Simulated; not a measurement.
# NiBr2, PBE: a self-consistent calculation at fixed positions

Program: an electronic-structure code (development build), plane waves with its own PAW datasets. The cell is a known structure type with other elements put in, then strained and with its atoms displaced. It was generated, and needn't be a real material.

## Input

Lengths are in Å, energies in eV and positions fractional. Keys for the starting density, mixing and convergence are left out.

```yaml
crystal:
  lattice:
    - [1.779688, 3.276361, -0.011907]
    - [-1.842741, 3.312764, -0.043074]
    - [0.051832, -0.052791, 6.367863]
  atoms:
    - { symbol: Ni, position: [0.98228, 0.039787, 0.988296] }
    - { symbol: Br, position: [0.427812, 0.255019, 0.261422] }
    - { symbol: Br, position: [0.670055, 0.641985, 0.693511] }
kpoints:
  mp_grid: { grid: [6, 6, 3], shift: [0.5, 0.0, 0.5] }
magnetization:
  spin_polarized: false
scf:
  occupations: { method: cold, width: 0.1674 }
  lower_state_search: "off"
hamiltonian:
  pseudopotentials: { kind: paw }
  xc: pbe
basis:
  ecutwfc: 420
```

## Result

- Free energy: -11405.6564 eV per cell, -3801.8855 eV per atom (its zero depends on the PAW datasets)
- Energy extrapolated to zero smearing: -11405.6493 eV per cell
- Valence electrons: 32
- k-points at the start of the run: 54
- Spin: not polarised

Electrons near each atom are the smooth valence density's integral over a sphere (radii in Å: Ni 1.38, Br 1.40). The spheres may overlap, only waves up to 11 Å⁻¹ are summed, and the values aren't ionic charges.

| Atom | Electrons |
|---|---|
| Ni 1 | 16.95 |
| Br 2 | 5.97 |
| Br 3 | 5.92 |

Long-wave Fourier components of the smooth valence density, as the integral over the cell of the density times exp(-iG·r), in electrons:

| h k l | d, Å | Re | Im |
|---|---|---|---|
| 0 0 1 | 6.367 | 14.2 | 0.90 |
| 1 1 0 | 3.294 | 11.3 | -1.98 |
| 0 1 0 | 3.200 | 11.4 | -4.13 |
| 0 0 2 | 3.183 | 8.19 | 0.39 |
| 1 0 0 | 3.148 | 9.49 | 2.90 |
| 1 1 -1 | 2.945 | 8.68 | -2.27 |
| 1 1 1 | 2.906 | 18.4 | -0.07 |
| 0 1 -1 | 2.885 | 17.6 | -3.31 |
| 0 1 1 | 2.834 | 9.17 | -4.27 |
| 1 0 1 | 2.829 | 10.3 | 2.88 |
| 1 0 -1 | 2.814 | 16.8 | -1.24 |
| 1 1 -2 | 2.308 | 13.3 | -3.85 |
| 0 1 -2 | 2.283 | 10.5 | -4.51 |
| 1 1 2 | 2.271 | 11.5 | 0.07 |

This state isn't known to be the ground state. Spin polarisation was switched off, and a magnetic state may lie much lower.
